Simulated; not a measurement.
# Ba6N4Ge4, PBE: a self-consistent calculation at fixed positions

Program: an electronic-structure code (development build), plane waves with its own PAW datasets. The cell is a slab in vacuum. It was generated, and needn't be a real material.

## Input

Lengths are in Å, energies in eV and positions fractional. Keys for the starting density, mixing and convergence are left out.

```yaml
crystal:
  lattice:
    - [3.926468, 0.0, 0.0]
    - [-0.136341, -9.501285, 0.0]
    - [0.0, 0.0, 22.97782988]
  atoms:
    - { symbol: Ba, position: [0.25664, 0.914361, 0.39660325] }
    - { symbol: Ba, position: [0.775561, 0.582083, 0.65304972] }
    - { symbol: "N", position: [0.28526, 0.738257, 0.59503877] }
    - { symbol: "N", position: [0.794867, 0.743088, 0.46091229] }
    - { symbol: "N", position: [0.208946, 0.146369, 0.33837932] }
    - { symbol: "N", position: [0.701288, 0.798101, 0.33977729] }
    - { symbol: Ge, position: [0.27718, 0.850269, 0.6581969] }
    - { symbol: Ge, position: [0.790418, 0.650044, 0.3944505] }
    - { symbol: Ge, position: [0.273113, 0.203405, 0.50280445] }
    - { symbol: Ge, position: [0.782719, 0.293019, 0.5470896] }
    - { symbol: Ba, position: [0.290684, 0.216137, 0.66162068] }
    - { symbol: Ba, position: [0.730798, 0.29095, 0.39397684] }
    - { symbol: Ba, position: [0.267998, 0.597887, 0.50745753] }
    - { symbol: Ba, position: [0.79053, 0.90987, 0.55330676] }
kpoints:
  mp_grid: { grid: [5, 2, 1], shift: [0.5, 0.0, 0.0] }
magnetization:
  spin_polarized: false
scf:
  occupations: { method: fermi_dirac }
hamiltonian:
  pseudopotentials: { kind: paw }
  xc: pbe
basis:
  ecutwfc: 420
```

## Result

- Free energy: -54412.2320 eV per cell, -3886.5880 eV per atom (its zero depends on the PAW datasets)
- Energy extrapolated to zero smearing: -54411.9919 eV per cell
- Valence electrons: 136
- k-points at the start of the run: 6
- Spin: not polarised

Electrons near each atom are the smooth valence density's integral over a sphere (radii in Å: Ba 1.40, N 1.02, Ge 1.40). The spheres may overlap, only waves up to 11 Å⁻¹ are summed, and the values aren't ionic charges.

| Atom | Electrons |
|---|---|
| Ba 1 | 7.52 |
| Ba 2 | 7.45 |
| N 3 | 4.92 |
| N 4 | 4.92 |
| N 5 | 4.41 |
| N 6 | 4.58 |
| Ge 7 | 13.28 |
| Ge 8 | 13.63 |
| Ge 9 | 13.06 |
| Ge 10 | 13.07 |
| Ba 11 | 7.39 |
| Ba 12 | 7.41 |
| Ba 13 | 7.55 |
| Ba 14 | 7.50 |

Long-wave Fourier components of the smooth valence density, as its integral over the cell times exp(-iG·r), in electrons:

| h k l | d, Å | Re | Im |
|---|---|---|---|
| 0 0 1 | 22.978 | -105 | 8.38 |
| 0 0 2 | 11.489 | 38.1 | -6.43 |
| 0 1 0 | 9.501 | 4.16 | 8.16 |
| 0 1 1 | 8.780 | -1.13 | -1.96 |
| 0 1 -1 | 8.780 | -1.13 | -3.61 |
| 0 0 3 | 7.659 | 13.9 | -2.33 |
| 0 1 2 | 7.322 | -7.85 | -12.0 |
| 0 1 -2 | 7.322 | -1.53 | -7.29 |
| 0 1 3 | 5.963 | 16.3 | 24.2 |
| 0 1 -3 | 5.963 | -2.65 | 17.1 |
| 0 0 4 | 5.745 | -22.2 | 4.93 |
| 0 1 4 | 4.916 | -17.8 | -26.5 |
| 0 1 -4 | 4.916 | 12.9 | -20.3 |
| 0 2 0 | 4.751 | -41.3 | -2.62 |

This state isn't known to be the ground state.
